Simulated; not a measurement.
# Sc2O4Cu2, r2SCAN +U: a self-consistent calculation at fixed positions

Program: an electronic-structure code (development build), plane waves with its own PAW datasets. The cell matches entry 1539824 of the Crystallography Open Database, at 1.005 times its volume per atom.

## Input

Lengths are in Å, energies in eV and positions fractional. Keys for the starting density, mixing and convergence are left out.

```yaml
crystal:
  lattice:
    - [0.0, 1.85974725, 11.41283306]
    - [-1.61059685, -0.92988364, 11.41283306]
    - [1.61059685, -0.92988364, 11.41283306]
  atoms:
    - { symbol: Sc, position: [0.25, 0.25, 0.25] }
    - { symbol: Sc, position: [0.75, 0.75, 0.75] }
    - { symbol: O, position: [0.0526, 0.0526, 0.0526] }
    - { symbol: O, position: [0.5526, 0.5526, 0.5526] }
    - { symbol: O, position: [0.4474, 0.4474, 0.4474] }
    - { symbol: O, position: [0.9474, 0.9474, 0.9474] }
    - { symbol: Cu, position: [0.0, 0.0, 0.0] }
    - { symbol: Cu, position: [0.5, 0.5, 0.5] }
kpoints:
  mp_grid: { grid: [6, 6, 6], shift: [0.5, 0.5, 0.5] }
magnetization:
  spin_polarized: false
scf:
  occupations: { method: fermi_dirac }
hamiltonian:
  pseudopotentials: { kind: paw }
  xc: r2scan
  hubbard:
    projectors: all-electron-ortho-atomic
    sites:
      - { species: Cu, l: d, u_eff: 4.97 }
      - { species: O, l: p, u_eff: 4.99 }
basis:
  ecutwfc: 500
```

## Result

- Free energy: -19819.8663 eV per cell, -2477.4833 eV per atom (its zero depends on the PAW datasets)
- Energy extrapolated to zero smearing: -19819.8663 eV per cell
- Valence electrons: 84
- k-points at the start of the run: 28
- Spin: not polarised

Electrons near each atom are the smooth valence density's integral over a sphere (radii in Å: Sc 1.40, O 0.95, Cu 1.40). The spheres may overlap, only waves up to 11 Å⁻¹ are summed, and the values aren't ionic charges.

| Atom | Electrons |
|---|---|
| Sc 1 | 9.72 |
| Sc 2 | 9.72 |
| O 3 | 5.88 |
| O 4 | 5.88 |
| O 5 | 5.88 |
| O 6 | 5.88 |
| Cu 7 | 19.21 |
| Cu 8 | 19.21 |

Eigenvalues of the Hubbard occupation matrices (for one spin):

- O 3 2p: 0.85 0.88 0.88
- O 4 2p: 0.85 0.88 0.88
- O 5 2p: 0.85 0.88 0.88
- O 6 2p: 0.85 0.88 0.88
- Cu 7 3d: 0.88 0.99 0.99 1.00 1.00
- Cu 8 3d: 0.88 0.99 0.99 1.00 1.00

Long-wave Fourier components of the smooth valence density, as its integral over the cell times exp(-iG·r), in electrons:

| h k l | d, Å | Re | Im |
|---|---|---|---|
| 2 2 2 | 5.706 | 7.90 | 0.00 |
| 4 4 4 | 2.853 | 28.5 | 0.00 |
| 0 1 1 | 2.753 | 30.1 | 0.00 |
| 1 0 1 | 2.753 | 30.1 | 0.00 |
| 1 1 0 | 2.753 | 30.1 | 0.00 |
| 2 1 1 | 2.652 | 42.7 | 0.00 |
| 1 1 2 | 2.652 | 42.7 | 0.00 |
| 1 2 1 | 2.652 | 42.7 | 0.00 |
| 3 2 3 | 2.337 | 22.2 | 0.00 |
| 3 3 2 | 2.337 | 22.2 | 0.00 |
| 2 3 3 | 2.337 | 22.2 | 0.00 |
| 4 3 3 | 2.163 | 1.77 | 0.00 |
| 3 3 4 | 2.163 | 1.77 | 0.00 |
| 3 4 3 | 2.163 | 1.77 | 0.00 |

This state isn't known to be the ground state.
